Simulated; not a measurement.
# Mo12Dy, PBE: a self-consistent calculation at fixed positions

Program: an electronic-structure code (development build), plane waves with its own PAW datasets. The cell is a known structure type with other elements put in, then strained and with its atoms displaced. It was generated, and needn't be a real material.

## Input

Lengths are in Å, energies in eV and positions fractional. Keys for the starting density, mixing and convergence are left out.

```yaml
crystal:
  lattice:
    - [-0.005714, 0.093002, 5.073652]
    - [4.366617, -4.552592, 2.447923]
    - [4.539505, 4.719765, -2.458216]
  atoms:
    - { symbol: Mo, position: [0.019388, 0.346996, 0.348101] }
    - { symbol: Mo, position: [0.365254, 0.625607, 0.346508] }
    - { symbol: Mo, position: [0.999235, 0.644452, 0.648783] }
    - { symbol: Mo, position: [0.64221, 0.358189, 0.662869] }
    - { symbol: Mo, position: [0.517313, 0.985583, 0.501409] }
    - { symbol: Mo, position: [0.518727, 0.501331, 0.005161] }
    - { symbol: Mo, position: [0.0023, 0.98219, 0.497948] }
    - { symbol: Mo, position: [0.009037, 0.492989, 0.973956] }
    - { symbol: Mo, position: [0.530543, 0.774535, 0.786677] }
    - { symbol: Mo, position: [0.248324, 0.220612, 0.766098] }
    - { symbol: Mo, position: [0.485676, 0.225758, 0.222347] }
    - { symbol: Mo, position: [0.731966, 0.769968, 0.220511] }
    - { symbol: Dy, position: [0.00762, 0.01673, 0.984544] }
kpoints:
  mp_grid: { grid: [4, 3, 3], shift: [0.0, 0.0, 0.0] }
magnetization:
  spin_polarized: false
scf:
  occupations: { method: gaussian, width: 0.1663 }
  lower_state_search: "off"
hamiltonian:
  pseudopotentials: { kind: paw }
  xc: pbe
basis:
  ecutwfc: 420
```

## Result

- Free energy: -70068.7126 eV per cell, -5389.9010 eV per atom (its zero depends on the PAW datasets)
- Energy extrapolated to zero smearing: -70068.4394 eV per cell
- Valence electrons: 188
- k-points at the start of the run: 19
- Spin: not polarised

Electrons near each atom are the smooth valence density's integral over a sphere (radii in Å: Mo 1.40, Dy 1.40). The spheres may overlap, only waves up to 11 Å⁻¹ are summed, and the values aren't ionic charges.

| Atom | Electrons |
|---|---|
| Mo 1 | 12.76 |
| Mo 2 | 12.81 |
| Mo 3 | 12.86 |
| Mo 4 | 12.89 |
| Mo 5 | 13.24 |
| Mo 6 | 13.29 |
| Mo 7 | 13.20 |
| Mo 8 | 13.41 |
| Mo 9 | 12.99 |
| Mo 10 | 13.11 |
| Mo 11 | 12.93 |
| Mo 12 | 13.06 |
| Dy 13 | 17.98 |

Long-wave Fourier components of the smooth valence density, as its integral over the cell times exp(-iG·r), in electrons:

| h k l | d, Å | Re | Im |
|---|---|---|---|
| 0 0 1 | 6.571 | -1.67 | 3.55 |
| 0 1 0 | 6.334 | -5.61 | -0.94 |
| 0 1 -1 | 4.678 | -10.3 | -3.59 |
| 1 0 0 | 4.528 | 1.46 | 0.97 |
| 0 1 1 | 4.451 | -10.3 | -1.75 |
| 1 0 -1 | 4.412 | 2.89 | -3.97 |
| 1 1 0 | 4.400 | -3.88 | -2.97 |
| 1 1 -1 | 4.392 | -1.55 | -5.35 |
| 1 0 1 | 3.288 | 8.69 | 4.83 |
| 0 0 2 | 3.285 | 2.77 | 4.68 |
| 1 -1 0 | 3.232 | 18.3 | 2.78 |
| 1 1 1 | 3.198 | 14.6 | -5.61 |
| 1 1 -2 | 3.189 | 11.5 | -1.61 |
| 0 2 0 | 3.167 | 7.54 | -0.18 |

This state isn't known to be the ground state.
